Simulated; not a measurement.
# Cu4La4Mg2, PBEsol: a self-consistent calculation at fixed positions

Program: an electronic-structure code (development build), plane waves with its own PAW datasets. The cell is strained, with displaced atoms. It was generated, and needn't be a real material.

## Input

Lengths are in Å, energies in eV and positions fractional. Keys for the starting density, mixing and convergence are left out.

```yaml
crystal:
  lattice:
    - [8.017419, 0.001181, 0.006485]
    - [0.001181, 8.018139, 0.004124]
    - [0.003245, 0.002063, 4.009908]
  atoms:
    - { symbol: Cu, position: [0.362041, 0.902764, 6.6e-05] }
    - { symbol: Cu, position: [0.125901, 0.362455, 0.069632] }
    - { symbol: Cu, position: [0.620457, 0.11359, 0.975394] }
    - { symbol: Cu, position: [0.892312, 0.641695, 0.985704] }
    - { symbol: La, position: [0.200605, 0.701973, 0.487622] }
    - { symbol: La, position: [0.326835, 0.191763, 0.492219] }
    - { symbol: La, position: [0.823057, 0.322293, 0.460632] }
    - { symbol: La, position: [0.696568, 0.818858, 0.519556] }
    - { symbol: Mg, position: [0.034782, 0.02296, 0.97755] }
    - { symbol: Mg, position: [0.503939, 0.507762, 0.013533] }
kpoints:
  mp_grid: { grid: [3, 3, 5], shift: [0.5, 0.5, 0.5] }
magnetization:
  spin_polarized: false
scf:
  occupations: { method: fermi_dirac }
  lower_state_search: "off"
hamiltonian:
  pseudopotentials: { kind: paw }
  xc: pbesol
basis:
  ecutwfc: 420
```

## Result

- Free energy: -54825.0189 eV per cell, -5482.5019 eV per atom (its zero depends on the PAW datasets)
- Energy extrapolated to zero smearing: -54824.8433 eV per cell
- Valence electrons: 140
- k-points at the start of the run: 23
- Spin: not polarised

Electrons near each atom are the smooth valence density's integral over a sphere (radii in Å: Cu 1.40, La 1.40, Mg 1.40). The spheres may overlap, only waves up to 11 Å⁻¹ are summed, and the values aren't ionic charges.

| Atom | Electrons |
|---|---|
| Cu 1 | 18.48 |
| Cu 2 | 18.43 |
| Cu 3 | 18.39 |
| Cu 4 | 18.37 |
| La 5 | 8.19 |
| La 6 | 8.29 |
| La 7 | 8.17 |
| La 8 | 8.17 |
| Mg 9 | 8.87 |
| Mg 10 | 8.84 |

Long-wave Fourier components of the smooth valence density, as its integral over the cell times exp(-iG·r), in electrons:

| h k l | d, Å | Re | Im |
|---|---|---|---|
| 0 1 0 | 8.018 | 5.72 | -1.78 |
| 1 0 0 | 8.017 | 1.35 | -4.73 |
| 1 1 0 | 5.670 | -25.4 | -1.40 |
| 1 -1 0 | 5.669 | -20.3 | -4.68 |
| 0 0 1 | 4.010 | 55.5 | -4.01 |
| 0 2 0 | 4.009 | 0.68 | -1.87 |
| 2 0 0 | 4.009 | 0.31 | -1.91 |
| 1 0 1 | 3.589 | -6.29 | -7.34 |
| 0 1 1 | 3.588 | -0.83 | 7.07 |
| 1 2 0 | 3.586 | 19.1 | -2.25 |
| 2 1 0 | 3.586 | -34.2 | -4.22 |
| 1 -2 0 | 3.585 | -38.4 | -3.30 |
| 2 -1 0 | 3.585 | 25.6 | -0.15 |
| 0 1 -1 | 3.585 | 11.1 | -8.59 |

This state isn't known to be the ground state.
